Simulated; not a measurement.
# Sn2Co4, PBE with spin-orbit coupling: a self-consistent calculation at fixed positions

Program: an electronic-structure code (development build), plane waves with its own PAW datasets. The cell is a known structure type with other elements put in, then strained and with its atoms displaced. It was generated, and needn't be a real material.

## Input

Lengths are in Å, energies in eV and positions fractional. Keys for the starting density, mixing and convergence are left out.

```yaml
crystal:
  lattice:
    - [0.055046, 3.823966, 3.799665]
    - [3.567786, 0.180587, 3.674124]
    - [3.641867, 3.772506, 0.106506]
  atoms:
    - { symbol: Sn, position: [0.029094, 0.965121, 0.028237] }
    - { symbol: Sn, position: [0.224556, 0.240499, 0.281327] }
    - { symbol: Co, position: [0.630193, 0.614771, 0.64158], spin: 3, spin_axis: [0.01021, 0.70932, 0.70481] }
    - { symbol: Co, position: [0.123188, 0.633252, 0.627325], spin: 3, spin_axis: [0.01021, 0.70932, 0.70481] }
    - { symbol: Co, position: [0.647449, 0.630158, 0.114504], spin: 3, spin_axis: [0.01021, 0.70932, 0.70481] }
    - { symbol: Co, position: [0.626538, 0.139818, 0.622712], spin: 3, spin_axis: [0.01021, 0.70932, 0.70481] }
kpoints:
  mp_grid: { grid: [4, 5, 4], shift: [0.0, 0.5, 0.0] }
magnetization:
  noncollinear: true
  spin_orbit: true
scf:
  occupations: { method: fermi_dirac }
hamiltonian:
  pseudopotentials: { kind: paw_fr }
  xc: pbe
basis:
  ecutwfc: 420
```

## Result

- Free energy: -32556.6626 eV per cell, -5426.1104 eV per atom (its zero depends on the PAW datasets)
- Energy extrapolated to zero smearing: -32556.5190 eV per cell
- Valence electrons: 96
- k-points at the start of the run: 80
- Spin: spinor wavefunctions
- Total spin moment of the cell: about (3.8, 4.7, 2.3) μB

Electrons near each atom are the smooth valence density's integral over a sphere (radii in Å: Sn 1.40, Co 1.39). The spheres may overlap, only waves up to 11 Å⁻¹ are summed, and the values aren't ionic charges. The spin moments are the program's own, under a smooth weight round each atom that overlaps its neighbours', so an atom can show some of a neighbour's spin and they needn't add up to the total.

| Atom | Electrons | Spin moment (x, y, z), μB |
|---|---|---|
| Sn 1 | 12.21 | -0.01, -0.01, -0.01 |
| Sn 2 | 12.21 | -0.01, -0.01, -0.01 |
| Co 3 | 16.47 | 0.90, 1.13, 0.55 |
| Co 4 | 16.53 | 0.91, 1.14, 0.55 |
| Co 5 | 16.50 | 0.97, 1.21, 0.58 |
| Co 6 | 16.52 | 1.00, 1.25, 0.60 |

Long-wave Fourier components of the smooth valence density, as its integral over the cell times exp(-iG·r), in electrons:

| h k l | d, Å | Re | Im |
|---|---|---|---|
| 1 1 1 | 4.348 | -12.2 | -9.68 |
| 1 0 0 | 4.261 | -6.55 | 10.3 |
| 0 0 1 | 4.189 | -10.5 | 10.2 |
| 0 1 0 | 4.075 | -10.5 | 11.6 |
| 1 0 1 | 3.701 | -1.35 | -2.90 |
| 1 1 0 | 3.678 | 0.26 | -1.59 |
| 0 1 1 | 3.576 | -0.76 | 1.63 |
| 2 1 1 | 2.695 | 13.9 | -3.34 |
| 1 1 2 | 2.619 | 14.0 | -2.63 |
| 1 0 -1 | 2.573 | 13.8 | 5.02 |
| 1 2 1 | 2.555 | 13.9 | 0.47 |
| 0 1 -1 | 2.530 | 13.0 | 8.25 |
| 1 -1 0 | 2.527 | 13.1 | -6.03 |
| 2 1 2 | 2.284 | 17.3 | -26.6 |

This state isn't known to be the ground state.
